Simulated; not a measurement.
# IEuCl3, r2SCAN with spin-orbit coupling: a self-consistent calculation at fixed positions

Program: an electronic-structure code (development build), plane waves with its own PAW datasets. The cell is a known structure type with other elements put in, at an estimated volume. It was generated, and needn't be a real material.

## Input

Lengths are in Å, energies in eV and positions fractional. Keys for the starting density, mixing and convergence are left out.

```yaml
crystal:
  lattice:
    - [5.61827, 0.0, 0.0]
    - [0.0, 5.61827, 0.0]
    - [0.0, 0.0, 5.649438]
  atoms:
    - { symbol: I, position: [0.0, 0.0, 0.0] }
    - { symbol: Eu, position: [0.5, 0.5, 0.512], spin: 7, spin_axis: [1.0, 0.0, 0.0] }
    - { symbol: Cl, position: [0.5, 0.5, 0.974] }
    - { symbol: Cl, position: [0.0, 0.5, 0.5] }
    - { symbol: Cl, position: [0.5, 0.0, 0.5] }
kpoints:
  mp_grid: { grid: [3, 3, 3], shift: [0.5, 0.5, 0.5] }
magnetization:
  noncollinear: true
  spin_orbit: true
scf:
  occupations: { method: fermi_dirac }
hamiltonian:
  pseudopotentials: { kind: paw_fr }
  xc: r2scan
basis:
  ecutwfc: 500
```

## Result

- Free energy: -19535.5898 eV per cell, -3907.1180 eV per atom (its zero depends on the PAW datasets)
- Energy extrapolated to zero smearing: -19535.4638 eV per cell
- Valence electrons: 55
- k-points at the start of the run: 12
- Spin: spinor wavefunctions
- Total spin moment of the cell: about (5.2, 0.0, 0.0) μB

Electrons near each atom are the smooth valence density's integral over a sphere (radii in Å: I 1.40, Eu 1.40, Cl 1.28). The spheres may overlap, only waves up to 11 Å⁻¹ are summed, and the values aren't ionic charges. The spin moments are the program's own, under a smooth weight round each atom that overlaps its neighbours', so an atom can show some of a neighbour's spin and they needn't add up to the total.

| Atom | Electrons | Spin moment (x, y, z), μB |
|---|---|---|
| I 1 | 14.83 | -0.48, 0.00, 0.00 |
| Eu 2 | 14.57 | 6.11, 0.00, 0.00 |
| Cl 3 | 6.23 | -0.06, 0.00, 0.00 |
| Cl 4 | 6.22 | -0.08, 0.00, 0.00 |
| Cl 5 | 6.22 | -0.07, 0.00, 0.00 |

Long-wave Fourier components of the smooth valence density, as its integral over the cell times exp(-iG·r), in electrons:

| h k l | d, Å | Re | Im |
|---|---|---|---|
| 0 0 1 | 5.649 | -5.28 | 2.03 |
| 0 1 0 | 5.618 | -5.23 | 0.00 |
| 1 0 0 | 5.618 | -5.28 | 0.00 |
| 0 1 1 | 3.984 | 19.2 | -1.71 |
| 0 1 -1 | 3.984 | 19.2 | 1.71 |
| 1 0 1 | 3.984 | 19.1 | -1.71 |
| 1 0 -1 | 3.984 | 19.1 | 1.71 |
| 1 1 0 | 3.973 | 19.1 | 0.00 |
| 1 -1 0 | 3.973 | 19.1 | 0.00 |
| 1 1 1 | 3.250 | 12.2 | 1.45 |
| 1 1 -1 | 3.250 | 12.2 | -1.45 |
| 1 -1 1 | 3.250 | 12.2 | 1.45 |
| 1 -1 -1 | 3.250 | 12.2 | -1.45 |
| 0 0 2 | 2.825 | 28.1 | -0.29 |

A later search on this cell and these settings reached a lower state, so the state above isn't the ground state.
